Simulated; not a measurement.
# Ni4Sm4Pb2, revPBE: a self-consistent calculation at fixed positions

Program: an electronic-structure code (development build), plane waves with its own PAW datasets. The cell is a known structure type with other elements put in, at an estimated volume. It was generated, and needn't be a real material.

## Input

Lengths are in Å, energies in eV and positions fractional. Keys for the starting density, mixing and convergence are left out.

```yaml
crystal:
  lattice:
    - [7.5882449, 0.0, 0.0]
    - [0.0, 7.5882449, 0.0]
    - [0.0, 0.0, 3.65223948]
  atoms:
    - { symbol: Ni, position: [0.3745, 0.8745, 0.0] }
    - { symbol: Ni, position: [0.1255, 0.3745, 0.0] }
    - { symbol: Ni, position: [0.6255, 0.1255, 0.0] }
    - { symbol: Ni, position: [0.8745, 0.6255, 0.0] }
    - { symbol: Sm, position: [0.176, 0.676, 0.5] }
    - { symbol: Sm, position: [0.324, 0.176, 0.5] }
    - { symbol: Sm, position: [0.824, 0.324, 0.5] }
    - { symbol: Sm, position: [0.676, 0.824, 0.5] }
    - { symbol: Pb, position: [0.0, 0.0, 0.0] }
    - { symbol: Pb, position: [0.5, 0.5, 0.0] }
kpoints:
  mp_grid: { grid: [3, 3, 5], shift: [0.0, 0.0, 0.5] }
magnetization:
  spin_polarized: false
scf:
  occupations: { method: fermi_dirac, width: 0.0103 }
  lower_state_search: "off"
hamiltonian:
  pseudopotentials: { kind: paw }
  xc: revpbe
basis:
  ecutwfc: 420
```

## Result

- Free energy: -80200.4558 eV per cell, -8020.0456 eV per atom (its zero depends on the PAW datasets)
- Energy extrapolated to zero smearing: -80200.4354 eV per cell
- Valence electrons: 164
- k-points at the start of the run: 9
- Spin: not polarised

Electrons near each atom are the smooth valence density's integral over a sphere (radii in Å: Ni 1.38, Sm 1.40, Pb 1.40). The spheres may overlap, only waves up to 11 Å⁻¹ are summed, and the values aren't ionic charges.

| Atom | Electrons |
|---|---|
| Ni 1 | 17.55 |
| Ni 2 | 17.55 |
| Ni 3 | 17.55 |
| Ni 4 | 17.55 |
| Sm 5 | 13.79 |
| Sm 6 | 13.79 |
| Sm 7 | 13.79 |
| Sm 8 | 13.79 |
| Pb 9 | 12.16 |
| Pb 10 | 12.16 |

Long-wave Fourier components of the smooth valence density, as the integral over the cell of the density times exp(-iG·r), in electrons:

| h k l | d, Å | Re | Im |
|---|---|---|---|
| 1 1 0 | 5.366 | -20.4 | 0.00 |
| 1 -1 0 | 5.366 | -20.4 | 0.00 |
| 0 2 0 | 3.794 | -7.11 | 0.00 |
| 2 0 0 | 3.794 | -7.11 | 0.00 |
| 0 0 1 | 3.652 | 36.3 | 0.00 |
| 1 2 0 | 3.394 | 13.1 | 0.00 |
| 1 -2 0 | 3.394 | -13.1 | 0.00 |
| 2 1 0 | 3.394 | -13.1 | 0.00 |
| 2 -1 0 | 3.394 | 13.1 | 0.00 |
| 1 1 1 | 3.019 | -5.07 | 0.00 |
| 1 1 -1 | 3.019 | -5.07 | 0.00 |
| 1 -1 1 | 3.019 | -5.07 | 0.00 |
| 1 -1 -1 | 3.019 | -5.07 | 0.00 |
| 2 2 0 | 2.683 | 24.3 | 0.00 |

A later search on this cell and these settings reached a state 6.8 meV per atom lower, so the state above isn't the ground state. Spin polarisation was switched off, and a magnetic state may lie much lower.
